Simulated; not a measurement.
# Nb2O6Li2, PBE: a self-consistent calculation at fixed positions

Program: an electronic-structure code (development build), plane waves with its own PAW datasets. The cell is strained, with displaced atoms. It was generated, and needn't be a real material.

## Input

Lengths are in Å, energies in eV and positions fractional. Keys for the starting density, mixing and convergence are left out.

```yaml
crystal:
  lattice:
    - [5.3359, -0.167862, 0.019448]
    - [-2.813323, 4.506255, 0.070682]
    - [-2.698952, 1.641371, 4.713645]
  atoms:
    - { symbol: Nb, position: [0.930649, 0.965877, 0.962941] }
    - { symbol: Nb, position: [0.509074, 0.49175, 0.518348] }
    - { symbol: O, position: [0.110769, 0.296274, 0.181357] }
    - { symbol: O, position: [0.705472, 0.628821, 0.213783] }
    - { symbol: O, position: [0.368992, 0.953594, 0.109367] }
    - { symbol: O, position: [0.184987, 0.431742, 0.608002] }
    - { symbol: O, position: [0.825864, 0.78352, 0.6738] }
    - { symbol: O, position: [0.594327, 0.114461, 0.653528] }
    - { symbol: Li, position: [0.211523, 0.749675, 0.670744] }
    - { symbol: Li, position: [0.793591, 0.278524, 0.230755] }
kpoints:
  mp_grid: { grid: [4, 4, 4], shift: [0.5, 0.0, 0.5] }
magnetization:
  spin_polarized: false
scf:
  occupations: { method: fermi_dirac }
  lower_state_search: "off"
hamiltonian:
  pseudopotentials: { kind: paw }
  xc: pbe
basis:
  ecutwfc: 420
```

## Result

- Free energy: -12926.3781 eV per cell, -1292.6378 eV per atom (its zero depends on the PAW datasets)
- Energy extrapolated to zero smearing: -12926.3781 eV per cell
- Valence electrons: 68
- k-points at the start of the run: 32
- Spin: not polarised

Electrons near each atom are the smooth valence density's integral over a sphere (radii in Å: Nb 1.40, O 0.95, Li 1.40). The spheres may overlap, only waves up to 11 Å⁻¹ are summed, and the values aren't ionic charges.

| Atom | Electrons |
|---|---|
| Nb 1 | 11.74 |
| Nb 2 | 12.25 |
| O 3 | 5.64 |
| O 4 | 5.79 |
| O 5 | 5.57 |
| O 6 | 5.76 |
| O 7 | 5.89 |
| O 8 | 5.76 |
| Li 9 | 3.55 |
| Li 10 | 3.61 |

Long-wave Fourier components of the smooth valence density, as its integral over the cell times exp(-iG·r), in electrons:

| h k l | d, Å | Re | Im |
|---|---|---|---|
| 0 0 1 | 4.694 | -3.06 | 1.84 |
| 1 -1 -1 | 4.471 | 0.25 | -0.61 |
| 1 0 0 | 4.263 | -0.57 | 4.63 |
| 0 1 0 | 4.168 | -0.36 | 1.08 |
| 1 -1 0 | 3.887 | 14.2 | 3.58 |
| 0 1 1 | 3.802 | 14.6 | 6.09 |
| 1 0 -1 | 3.710 | 14.3 | 0.39 |
| 1 -1 -2 | 2.832 | 6.23 | -3.15 |
| 1 0 1 | 2.793 | 9.23 | 0.73 |
| 0 1 -1 | 2.705 | 18.0 | -1.79 |
| 2 -1 -1 | 2.664 | 4.16 | 1.23 |
| 1 -2 -1 | 2.649 | 5.11 | -2.82 |
| 1 1 0 | 2.508 | -1.20 | 2.79 |
| 0 1 2 | 2.414 | 0.44 | 1.96 |

This state isn't known to be the ground state.
